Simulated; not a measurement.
# Pd2TbSi2, PBE +U: a self-consistent calculation at fixed positions

Program: an electronic-structure code (development build), plane waves with its own PAW datasets. The cell is a known structure type with other elements put in, then strained and with its atoms displaced. It was generated, and needn't be a real material.

## Input

Lengths are in Å, energies in eV and positions fractional. Keys for the starting density, mixing and convergence are left out.

```yaml
crystal:
  lattice:
    - [-0.028447, 4.162847, 0.052806]
    - [4.139061, -0.028447, 0.013632]
    - [2.038507, 2.002125, -5.02826]
  atoms:
    - { symbol: Pd, position: [0.66069, 0.27421, 0.530013] }
    - { symbol: Pd, position: [0.172809, 0.770653, 0.5645] }
    - { symbol: Tb, position: [0.040966, 0.079866, 0.003323] }
    - { symbol: Si, position: [0.419205, 0.358276, 0.251726] }
    - { symbol: Si, position: [0.605412, 0.632488, 0.773126] }
kpoints:
  mp_grid: { grid: [5, 5, 4], shift: [0.5, 0.0, 0.5] }
magnetization:
  spin_polarized: true
scf:
  occupations: { method: fermi_dirac }
hamiltonian:
  pseudopotentials: { kind: paw }
  xc: pbe
  hubbard:
    projectors: all-electron-ortho-atomic
    sites:
      - { species: Pd, l: d, u_eff: 1.27 }
      - { species: Tb, l: f, u_eff: 3.6 }
basis:
  ecutwfc: 420
```

## Result

- Free energy: -25163.0521 eV per cell, -5032.6104 eV per atom (its zero depends on the PAW datasets)
- Energy extrapolated to zero smearing: -25163.0163 eV per cell
- Valence electrons: 63
- k-points at the start of the run: 50
- Spin: collinear
- Total spin moment of the cell: about 6.1 μB

Electrons near each atom are the smooth valence density's integral over a sphere (radii in Å: Pd 1.40, Tb 1.40, Si 1.40). The spheres may overlap, only waves up to 11 Å⁻¹ are summed, and the values aren't ionic charges. The spin moments are the program's own, from other spheres that don't overlap.

| Atom | Electrons | Spin moment, μB |
|---|---|---|
| Pd 1 | 17.74 | 0.00 |
| Pd 2 | 17.65 | 0.00 |
| Tb 3 | 16.71 | 6.02 |
| Si 4 | 3.85 | -0.01 |
| Si 5 | 3.94 | -0.01 |

Long-wave Fourier components of the smooth valence density, as its integral over the cell times exp(-iG·r), in electrons:

| h k l | d, Å | Re | Im |
|---|---|---|---|
| 0 0 1 | 5.060 | -13.3 | 8.58 |
| 1 0 0 | 3.884 | 9.12 | -3.79 |
| 0 1 0 | 3.840 | 9.10 | -6.57 |
| 0 1 1 | 3.822 | 6.30 | -5.50 |
| 1 0 1 | 3.815 | 14.6 | -2.47 |
| 1 -1 0 | 2.955 | -5.16 | -11.8 |
| 1 1 1 | 2.914 | -12.7 | -10.1 |
| 1 0 -1 | 2.654 | 9.64 | -3.54 |
| 0 1 -1 | 2.624 | 12.4 | -4.23 |
| 0 1 2 | 2.606 | 12.5 | -8.17 |
| 1 0 2 | 2.588 | 5.35 | -2.86 |
| 1 -1 -1 | 2.567 | 21.6 | 19.2 |
| 1 1 0 | 2.551 | 26.0 | 0.69 |
| 1 -1 1 | 2.537 | 27.8 | 9.41 |

This state isn't known to be the ground state. An open f shell has many self-consistent states, and a run often ends in a higher one.
